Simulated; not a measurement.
# Eu2Lu2Cu2Te6, a composed functional: a self-consistent calculation at fixed positions

Program: an electronic-structure code (development build), plane waves with its own PAW datasets. The cell is strained, with displaced atoms. It was generated, and needn't be a real material.

## Input

Lengths are in Å, energies in eV and positions fractional. Keys for the starting density, mixing and convergence are left out.

```yaml
crystal:
  lattice:
    - [4.379516, 0.00322, -0.01394]
    - [2.184401, -7.300037, -0.033841]
    - [0.036093, -0.041817, -11.417828]
  atoms:
    - { symbol: Eu, position: [0.81457, 0.550429, 0.746206] }
    - { symbol: Eu, position: [0.238367, 0.545277, 0.273223] }
    - { symbol: Lu, position: [0.955315, 0.031282, 0.00714] }
    - { symbol: Lu, position: [0.008788, 0.006522, 0.499924] }
    - { symbol: Cu, position: [0.484703, 0.067125, 0.765934] }
    - { symbol: Cu, position: [0.557147, 0.890916, 0.22146] }
    - { symbol: Te, position: [0.0506, 0.884618, 0.756096] }
    - { symbol: Te, position: [0.879292, 0.179454, 0.271893] }
    - { symbol: Te, position: [0.367065, 0.238027, 0.958878] }
    - { symbol: Te, position: [0.665814, 0.707289, 0.438474] }
    - { symbol: Te, position: [0.64315, 0.721098, 0.05451] }
    - { symbol: Te, position: [0.308491, 0.295703, 0.543042] }
kpoints:
  mp_grid: { grid: [4, 3, 2], shift: [0.5, 0.0, 0.0] }
magnetization:
  spin_polarized: false
scf:
  occupations: { method: fermi_dirac, width: 0.0164 }
  lower_state_search: "off"
hamiltonian:
  pseudopotentials: { kind: paw }
  xc: { exchange: { slater: 0.59, rpw86: 0.41 }, correlation: pbe }
basis:
  ecutwfc: 420
```

## Result

- Free energy: -100808.6046 eV per cell, -8400.7170 eV per atom (its zero depends on the PAW datasets)
- Energy extrapolated to zero smearing: -100808.4961 eV per cell
- Valence electrons: 218
- k-points at the start of the run: 12
- Spin: not polarised

Electrons near each atom are the smooth valence density's integral over a sphere (radii in Å: Eu 1.40, Lu 1.40, Cu 1.40, Te 1.40). The spheres may overlap, only waves up to 11 Å⁻¹ are summed, and the values aren't ionic charges.

| Atom | Electrons |
|---|---|
| Eu 1 | 14.68 |
| Eu 2 | 14.69 |
| Lu 3 | 22.92 |
| Lu 4 | 22.78 |
| Cu 5 | 18.51 |
| Cu 6 | 18.51 |
| Te 7 | 14.28 |
| Te 8 | 14.13 |
| Te 9 | 14.33 |
| Te 10 | 14.14 |
| Te 11 | 14.22 |
| Te 12 | 14.13 |

Long-wave Fourier components of the smooth valence density, as its integral over the cell times exp(-iG·r), in electrons:

| h k l | d, Å | Re | Im |
|---|---|---|---|
| 0 0 1 | 11.417 | 1.19 | -3.56 |
| 0 1 0 | 7.301 | 54.9 | 3.85 |
| 0 1 1 | 6.172 | 24.1 | 6.70 |
| 0 1 -1 | 6.131 | -1.24 | -8.35 |
| 0 0 2 | 5.709 | 0.13 | 4.07 |
| 0 1 2 | 4.513 | 22.2 | -18.5 |
| 0 1 -2 | 4.481 | 10.9 | -13.1 |
| 1 0 0 | 4.197 | 7.53 | 11.8 |
| 1 1 0 | 4.193 | -9.69 | 0.09 |
| 1 1 1 | 3.947 | -13.6 | -8.66 |
| 1 0 1 | 3.944 | -2.57 | 15.0 |
| 1 0 -1 | 3.934 | -19.2 | 3.00 |
| 1 1 -1 | 3.926 | 3.27 | 12.5 |
| 0 0 3 | 3.806 | -2.34 | -9.98 |

This state isn't known to be the ground state.
